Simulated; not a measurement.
# V2Fe4O8, r2SCAN: a self-consistent calculation at fixed positions

Program: an electronic-structure code (development build), plane waves with its own PAW datasets. The cell is a known structure type with other elements put in, at an estimated volume. It was generated, and needn't be a real material.

## Input

Lengths are in Å, energies in eV and positions fractional. Keys for the starting density, mixing and convergence are left out.

```yaml
crystal:
  lattice:
    - [0.0, 4.19726797, 4.19726797]
    - [4.19726797, 0.0, 4.19726797]
    - [4.19726797, 4.19726797, 0.0]
  atoms:
    - { symbol: V, position: [0.0, 0.0, 0.0] }
    - { symbol: V, position: [0.25, 0.25, 0.25] }
    - { symbol: Fe, position: [0.625, 0.625, 0.625] }
    - { symbol: Fe, position: [0.125, 0.625, 0.625] }
    - { symbol: Fe, position: [0.625, 0.625, 0.125] }
    - { symbol: Fe, position: [0.625, 0.125, 0.625] }
    - { symbol: O, position: [0.386, 0.386, 0.386] }
    - { symbol: O, position: [0.408, 0.864, 0.864] }
    - { symbol: O, position: [0.386, 0.386, 0.842] }
    - { symbol: O, position: [0.864, 0.408, 0.864] }
    - { symbol: O, position: [0.842, 0.386, 0.386] }
    - { symbol: O, position: [0.864, 0.864, 0.864] }
    - { symbol: O, position: [0.386, 0.842, 0.386] }
    - { symbol: O, position: [0.864, 0.864, 0.408] }
kpoints:
  mp_grid: { grid: [4, 4, 4], shift: [0.0, 0.0, 0.0] }
magnetization:
  spin_polarized: false
scf:
  occupations: { method: fermi_dirac }
  lower_state_search: "off"
hamiltonian:
  pseudopotentials: { kind: paw }
  xc: r2scan
basis:
  ecutwfc: 500
```

## Result

- Free energy: -28325.4684 eV per cell, -2023.2477 eV per atom (its zero depends on the PAW datasets)
- Energy extrapolated to zero smearing: -28325.2133 eV per cell
- Valence electrons: 138
- k-points at the start of the run: 8
- Spin: not polarised

Electrons near each atom are the smooth valence density's integral over a sphere (radii in Å: V 1.40, Fe 1.40, O 0.95). The spheres may overlap, only waves up to 11 Å⁻¹ are summed, and the values aren't ionic charges.

| Atom | Electrons |
|---|---|
| V 1 | 12.39 |
| V 2 | 12.39 |
| Fe 3 | 16.20 |
| Fe 4 | 16.20 |
| Fe 5 | 16.20 |
| Fe 6 | 16.20 |
| O 7 | 5.72 |
| O 8 | 5.72 |
| O 9 | 5.72 |
| O 10 | 5.72 |
| O 11 | 5.72 |
| O 12 | 5.72 |
| O 13 | 5.72 |
| O 14 | 5.72 |

Long-wave Fourier components of the smooth valence density, as its integral over the cell times exp(-iG·r), in electrons:

| h k l | d, Å | Re | Im |
|---|---|---|---|
| 0 0 1 | 4.847 | -12.1 | 12.1 |
| 0 1 0 | 4.847 | -12.1 | 12.1 |
| 1 0 0 | 4.847 | -12.1 | 12.1 |
| 1 1 1 | 4.847 | -12.1 | -12.1 |
| 0 1 -1 | 2.968 | 16.9 | 0.00 |
| 1 0 -1 | 2.968 | 16.9 | 0.00 |
| 1 1 2 | 2.968 | 16.9 | 0.00 |
| 1 -1 0 | 2.968 | 16.9 | 0.00 |
| 1 2 1 | 2.968 | 16.9 | 0.00 |
| 2 1 1 | 2.968 | 16.9 | 0.00 |
| 0 1 2 | 2.531 | 21.0 | 21.0 |
| 0 2 1 | 2.531 | 21.0 | 21.0 |
| 1 0 2 | 2.531 | 21.0 | 21.0 |
| 1 1 -1 | 2.531 | 21.0 | -21.0 |

This state isn't known to be the ground state.
